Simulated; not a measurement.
# In2Na2, PBE: a self-consistent calculation at fixed positions

Program: an electronic-structure code (development build), plane waves with its own PAW datasets. The cell is strained, with displaced atoms. It was generated, and needn't be a real material.

## Input

Lengths are in Å, energies in eV and positions fractional. Keys for the starting density, mixing and convergence are left out.

```yaml
crystal:
  lattice:
    - [-0.009206, 3.553118, 3.558266]
    - [3.546898, -0.011781, 3.560841]
    - [3.564838, 3.573633, -0.029721]
  atoms:
    - { symbol: In, position: [0.006162, 0.995538, 0.06356] }
    - { symbol: In, position: [0.190311, 0.253527, 0.251244] }
    - { symbol: Na, position: [0.432705, 0.559209, 0.508502] }
    - { symbol: Na, position: [0.671571, 0.741427, 0.818285] }
kpoints:
  mp_grid: { grid: [5, 5, 4], shift: [0.5, 0.0, 0.5] }
magnetization:
  spin_polarized: false
scf:
  occupations: { method: cold, width: 0.0181 }
  lower_state_search: "off"
hamiltonian:
  pseudopotentials: { kind: paw }
  xc: pbe
basis:
  ecutwfc: 420
```

## Result

- Free energy: -14168.2969 eV per cell, -3542.0742 eV per atom (its zero depends on the PAW datasets)
- Energy extrapolated to zero smearing: -14168.2969 eV per cell
- Valence electrons: 44
- k-points at the start of the run: 50
- Spin: not polarised

Electrons near each atom are the smooth valence density's integral over a sphere (radii in Å: In 1.40, Na 1.40). The spheres may overlap, only waves up to 11 Å⁻¹ are summed, and the values aren't ionic charges.

| Atom | Electrons |
|---|---|
| In 1 | 11.56 |
| In 2 | 11.55 |
| Na 3 | 8.38 |
| Na 4 | 8.39 |

Long-wave Fourier components of the smooth valence density, as its integral over the cell times exp(-iG·r), in electrons:

| h k l | d, Å | Re | Im |
|---|---|---|---|
| 0 0 1 | 4.146 | 4.41 | -6.13 |
| 0 1 0 | 4.119 | 2.02 | 0.84 |
| 1 0 0 | 4.115 | 2.71 | -5.74 |
| 1 1 1 | 4.101 | -1.01 | -2.16 |
| 1 1 0 | 3.574 | 1.56 | -6.41 |
| 1 0 1 | 3.569 | -0.71 | -4.67 |
| 0 1 1 | 3.560 | -0.72 | -3.19 |
| 0 1 -1 | 2.537 | 23.4 | 3.48 |
| 1 0 -1 | 2.532 | 21.0 | 12.3 |
| 1 1 2 | 2.524 | 22.3 | -4.70 |
| 1 -1 0 | 2.518 | 21.9 | 8.96 |
| 2 1 1 | 2.514 | 21.0 | 7.41 |
| 1 2 1 | 2.513 | 23.5 | -1.54 |
| 1 1 -1 | 2.165 | -3.54 | -0.36 |

This state isn't known to be the ground state.
